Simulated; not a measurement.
# RbPt3, r2SCAN: a self-consistent calculation at fixed positions

Program: an electronic-structure code (development build), plane waves with its own PAW datasets. The cell is a known structure type with other elements put in, then strained and with its atoms displaced. It was generated, and needn't be a real material.

## Input

Lengths are in Å, energies in eV and positions fractional. Keys for the starting density, mixing and convergence are left out.

```yaml
crystal:
  lattice:
    - [4.421461, 0.031344, -0.00397]
    - [0.031344, 4.293211, -0.01589]
    - [-0.00397, -0.01589, 4.310106]
  atoms:
    - { symbol: Rb, position: [0.999305, 0.994425, 0.009562] }
    - { symbol: Pt, position: [0.989102, 0.516825, 0.518588] }
    - { symbol: Pt, position: [0.489236, 0.013084, 0.538281] }
    - { symbol: Pt, position: [0.51511, 0.487572, 0.021959] }
kpoints:
  mp_grid: { grid: [4, 4, 4], shift: [0.0, 0.0, 0.0] }
magnetization:
  spin_polarized: false
scf:
  occupations: { method: tetrahedron }
  lower_state_search: "off"
hamiltonian:
  pseudopotentials: { kind: paw }
  xc: r2scan
basis:
  ecutwfc: 500
```

## Result

- Free energy: -40885.4251 eV per cell, -10221.3563 eV per atom (its zero depends on the PAW datasets)
- Valence electrons: 63
- k-points at the start of the run: 36
- Spin: not polarised

Electrons near each atom are the smooth valence density's integral over a sphere (radii in Å: Rb 1.40, Pt 1.40). The spheres may overlap, only waves up to 11 Å⁻¹ are summed, and the values aren't ionic charges.

| Atom | Electrons |
|---|---|
| Rb 1 | 7.71 |
| Pt 2 | 16.73 |
| Pt 3 | 16.73 |
| Pt 4 | 16.73 |

Long-wave Fourier components of the smooth valence density, as its integral over the cell times exp(-iG·r), in electrons:

| h k l | d, Å | Re | Im |
|---|---|---|---|
| 1 0 0 | 4.421 | -7.94 | 1.38 |
| 0 0 1 | 4.310 | -7.61 | 2.67 |
| 0 1 0 | 4.293 | -7.87 | -0.56 |
| 1 1 0 | 3.102 | -6.87 | 0.56 |
| 1 0 -1 | 3.089 | -7.20 | 1.13 |
| 1 0 1 | 3.083 | -6.72 | 0.94 |
| 1 -1 0 | 3.058 | -6.69 | -5.62 |
| 0 1 -1 | 3.053 | -6.42 | -3.58 |
| 0 1 1 | 3.030 | -6.46 | 1.61 |
| 1 1 -1 | 2.526 | 30.0 | 4.15 |
| 1 1 1 | 2.510 | 29.6 | -5.10 |
| 1 -1 1 | 2.499 | 29.4 | -3.31 |
| 1 -1 -1 | 2.489 | 28.7 | 5.71 |
| 2 0 0 | 2.211 | 24.8 | 0.67 |

This state isn't known to be the ground state.
